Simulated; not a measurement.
# OsO2K2Cl4, PBE: a self-consistent calculation at fixed positions

Program: an electronic-structure code (development build), plane waves with its own PAW datasets. The cell is a slab in vacuum. It was generated, and needn't be a real material.

## Input

Lengths are in Å, energies in eV and positions fractional. Keys for the starting density, mixing and convergence are left out.

```yaml
crystal:
  lattice:
    - [6.784537, 0.0, 0.0]
    - [-3.001421, -5.897799, 0.0]
    - [0.0, 0.0, 21.45540295]
  atoms:
    - { symbol: Os, position: [0.647502, 0.303268, 0.60382939], spin: 2.0 }
    - { symbol: O, position: [0.214825, 0.863858, 0.40828754] }
    - { symbol: O, position: [0.5312, 0.506227, 0.5550518] }
    - { symbol: K, position: [0.720021, 0.307687, 0.40560627] }
    - { symbol: K, position: [0.01772, 0.986755, 0.54575357] }
    - { symbol: Cl, position: [0.18849, 0.274259, 0.40471002] }
    - { symbol: Cl, position: [0.001454, 0.505621, 0.55008408] }
    - { symbol: Cl, position: [0.514062, 0.00972, 0.5474911] }
    - { symbol: Cl, position: [0.741505, 0.803291, 0.39617061] }
kpoints:
  mp_grid: { grid: [3, 3, 1], shift: [0.5, 0.5, 0.0] }
magnetization:
  spin_polarized: true
scf:
  occupations: { method: gaussian, width: 0.1491 }
hamiltonian:
  pseudopotentials: { kind: paw }
  xc: pbe
efield:
  axis: 3
  dipole_correction: true
  amplitude: 0.284
basis:
  ecutwfc: 420
```

## Result

- Free energy: -19908.0998 eV per cell, -2212.0111 eV per atom (its zero depends on the PAW datasets)
- Energy extrapolated to zero smearing: -19908.0639 eV per cell
- Valence electrons: 74
- k-points at the start of the run: 5
- Spin: collinear
- Total spin moment of the cell: about 0.0 μB

Electrons near each atom are the smooth valence density's integral over a sphere (radii in Å: Os 1.40, O 0.95, K 1.40, Cl 1.28). The spheres may overlap, only waves up to 11 Å⁻¹ are summed, and the values aren't ionic charges. The spin moments are the program's own, from other spheres that don't overlap.

| Atom | Electrons | Spin moment, μB |
|---|---|---|
| Os 1 | 14.63 | 1.09 |
| O 2 | 5.10 | -1.66 |
| O 3 | 5.31 | 0.47 |
| K 4 | 7.78 | 0.00 |
| K 5 | 7.78 | 0.00 |
| Cl 6 | 6.02 | -0.41 |
| Cl 7 | 6.16 | 0.07 |
| Cl 8 | 6.36 | 0.06 |
| Cl 9 | 6.03 | -0.39 |

Long-wave Fourier components of the smooth valence density, as its integral over the cell times exp(-iG·r), in electrons:

| h k l | d, Å | Re | Im |
|---|---|---|---|
| 0 0 1 | 21.455 | -63.4 | 1.75 |
| 0 0 2 | 10.728 | 36.2 | -4.51 |
| 0 0 3 | 7.152 | -3.99 | 8.64 |
| 1 0 0 | 6.047 | -4.53 | 13.6 |
| 0 1 0 | 5.898 | -0.82 | -14.8 |
| 1 0 1 | 5.820 | -2.06 | -16.3 |
| 1 0 -1 | 5.820 | 8.29 | -5.06 |
| 1 -1 0 | 5.711 | -5.16 | -16.2 |
| 0 1 1 | 5.687 | 6.30 | 7.85 |
| 0 1 -1 | 5.687 | -5.81 | 15.7 |
| 1 -1 1 | 5.519 | 9.96 | 8.32 |
| 1 -1 -1 | 5.519 | -1.73 | 18.4 |
| 0 0 4 | 5.364 | -21.3 | -13.5 |
| 1 0 2 | 5.268 | 8.62 | 12.0 |

This state isn't known to be the ground state.
